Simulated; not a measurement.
# Pb2Ti2O6, PBE +U: a self-consistent calculation at fixed positions

Program: an electronic-structure code (development build), plane waves with its own PAW datasets. The cell matches entry 2107530 of the Crystallography Open Database, at 0.976 times its volume per atom.

## Input

Lengths are in Å, energies in eV and positions fractional. Keys for the starting density, mixing and convergence are left out.

```yaml
crystal:
  lattice:
    - [3.93142483, 0.0, 0.0]
    - [0.0, 7.86284967, 0.0]
    - [0.0, 0.0, 3.93142483]
  atoms:
    - { symbol: Pb, position: [0.0, 0.0, 0.0] }
    - { symbol: Pb, position: [0.0, 0.5, 0.0] }
    - { symbol: Ti, position: [0.5, 0.25, 0.5] }
    - { symbol: Ti, position: [0.5, 0.75, 0.5] }
    - { symbol: O, position: [0.0, 0.25, 0.5] }
    - { symbol: O, position: [0.0, 0.75, 0.5] }
    - { symbol: O, position: [0.5, 0.0, 0.5] }
    - { symbol: O, position: [0.5, 0.5, 0.5] }
    - { symbol: O, position: [0.5, 0.25, 0.0] }
    - { symbol: O, position: [0.5, 0.75, 0.0] }
kpoints:
  mp_grid: { grid: [5, 3, 5], shift: [0.5, 0.0, 0.5] }
magnetization:
  spin_polarized: false
scf:
  occupations: { method: fermi_dirac }
hamiltonian:
  pseudopotentials: { kind: paw }
  xc: pbe
  hubbard:
    projectors: all-electron-ortho-atomic
    sites:
      - { species: Ti, l: d, u_eff: 3.51 }
      - { species: O, l: p, u_eff: 5.98 }
basis:
  ecutwfc: 420
```

## Result

- Free energy: -32204.1257 eV per cell, -3220.4126 eV per atom (its zero depends on the PAW datasets)
- Energy extrapolated to zero smearing: -32204.1257 eV per cell
- Valence electrons: 88
- k-points at the start of the run: 12
- Spin: not polarised

Electrons near each atom are the smooth valence density's integral over a sphere (radii in Å: Pb 1.40, Ti 1.40, O 0.95). The spheres may overlap, only waves up to 11 Å⁻¹ are summed, and the values aren't ionic charges.

| Atom | Electrons |
|---|---|
| Pb 1 | 11.74 |
| Pb 2 | 11.74 |
| Ti 3 | 11.72 |
| Ti 4 | 11.72 |
| O 5 | 5.81 |
| O 6 | 5.81 |
| O 7 | 5.81 |
| O 8 | 5.81 |
| O 9 | 5.81 |
| O 10 | 5.81 |

Eigenvalues of the Hubbard occupation matrices (for one spin):

- Ti 3 3d: 0.14 0.14 0.14 0.28 0.28
- Ti 4 3d: 0.14 0.14 0.14 0.28 0.28
- O 5 2p: 0.82 0.86 0.86
- O 6 2p: 0.82 0.86 0.86
- O 7 2p: 0.83 0.86 0.86
- O 8 2p: 0.83 0.86 0.86
- O 9 2p: 0.82 0.86 0.86
- O 10 2p: 0.82 0.86 0.86

Long-wave Fourier components of the smooth valence density, as its integral over the cell times exp(-iG·r), in electrons:

| h k l | d, Å | Re | Im |
|---|---|---|---|
| 0 2 0 | 3.931 | -8.61 | 0.00 |
| 0 0 1 | 3.931 | -8.61 | 0.00 |
| 1 0 0 | 3.931 | -8.61 | 0.00 |
| 0 2 1 | 2.780 | 18.2 | 0.00 |
| 0 2 -1 | 2.780 | 18.2 | 0.00 |
| 1 2 0 | 2.780 | 18.2 | 0.00 |
| 1 -2 0 | 2.780 | 18.2 | 0.00 |
| 1 0 1 | 2.780 | 18.2 | 0.00 |
| 1 0 -1 | 2.780 | 18.2 | 0.00 |
| 1 2 1 | 2.270 | 21.4 | 0.00 |
| 1 2 -1 | 2.270 | 21.4 | 0.00 |
| 1 -2 1 | 2.270 | 21.4 | 0.00 |
| 1 -2 -1 | 2.270 | 21.4 | 0.00 |
| 0 4 0 | 1.966 | 35.6 | 0.00 |

This state isn't known to be the ground state.
